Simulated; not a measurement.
# Te10Hf2, a composed functional: a self-consistent calculation at fixed positions

Program: an electronic-structure code (development build), plane waves with its own PAW datasets. The cell is strained, with displaced atoms. It was generated, and needn't be a real material.

## Input

Lengths are in Å, energies in eV and positions fractional. Keys for the starting density, mixing and convergence are left out.

```yaml
crystal:
  lattice:
    - [3.771327, -0.100804, 0.212046]
    - [2.06945, -7.40874, 0.068756]
    - [-0.732555, -0.070615, -14.122777]
  atoms:
    - { symbol: Te, position: [0.691749, 0.652113, 0.740488] }
    - { symbol: Te, position: [0.363117, 0.330184, 0.254035] }
    - { symbol: Te, position: [0.165122, 0.551089, 0.571953] }
    - { symbol: Te, position: [0.728588, 0.409237, 0.044446] }
    - { symbol: Te, position: [0.836333, 0.425563, 0.437733] }
    - { symbol: Te, position: [0.258945, 0.569274, 0.939294] }
    - { symbol: Hf, position: [0.284054, 0.378996, 0.733123] }
    - { symbol: Hf, position: [0.596836, 0.639142, 0.250118] }
    - { symbol: Te, position: [0.937736, 0.117551, 0.851188] }
    - { symbol: Te, position: [0.117254, 0.850914, 0.357649] }
    - { symbol: Te, position: [4.1e-05, 0.83046, 0.169473] }
    - { symbol: Te, position: [0.86056, 0.161264, 0.64811] }
kpoints:
  mp_grid: { grid: [5, 3, 2], shift: [0.0, 0.0, 0.5] }
magnetization:
  spin_polarized: false
scf:
  occupations: { method: fermi_dirac }
  lower_state_search: "off"
hamiltonian:
  pseudopotentials: { kind: paw }
  xc: { exchange: { pbe: 0.69, slater: 0.31 }, correlation: pbe }
basis:
  ecutwfc: 420
```

## Result

- Free energy: -100380.5606 eV per cell, -8365.0467 eV per atom (its zero depends on the PAW datasets)
- Energy extrapolated to zero smearing: -100380.5015 eV per cell
- Valence electrons: 212
- k-points at the start of the run: 15
- Spin: not polarised

Electrons near each atom are the smooth valence density's integral over a sphere (radii in Å: Te 1.40, Hf 1.40). The spheres may overlap, only waves up to 11 Å⁻¹ are summed, and the values aren't ionic charges.

| Atom | Electrons |
|---|---|
| Te 1 | 14.22 |
| Te 2 | 14.09 |
| Te 3 | 14.32 |
| Te 4 | 14.35 |
| Te 5 | 14.18 |
| Te 6 | 14.38 |
| Hf 7 | 24.25 |
| Hf 8 | 24.27 |
| Te 9 | 14.00 |
| Te 10 | 14.18 |
| Te 11 | 14.38 |
| Te 12 | 14.17 |

Long-wave Fourier components of the smooth valence density, as its integral over the cell times exp(-iG·r), in electrons:

| h k l | d, Å | Re | Im |
|---|---|---|---|
| 0 0 1 | 14.058 | -5.26 | 1.45 |
| 0 1 0 | 7.350 | -65.9 | -0.39 |
| 0 0 2 | 7.029 | -53.2 | -2.98 |
| 0 1 1 | 6.553 | 41.1 | -2.01 |
| 0 1 -1 | 6.476 | -35.6 | 5.54 |
| 0 1 2 | 5.117 | -3.98 | 0.46 |
| 0 1 -2 | 5.044 | 4.68 | -15.2 |
| 0 0 3 | 4.686 | 14.7 | 7.59 |
| 0 1 3 | 3.977 | -29.9 | -7.30 |
| 0 1 -3 | 3.926 | 4.91 | -8.45 |
| 1 1 0 | 3.682 | 27.9 | 6.06 |
| 0 2 0 | 3.675 | 1.95 | 2.05 |
| 1 1 -1 | 3.655 | 28.5 | 12.7 |
| 1 0 0 | 3.590 | 13.7 | -1.02 |

This state isn't known to be the ground state.
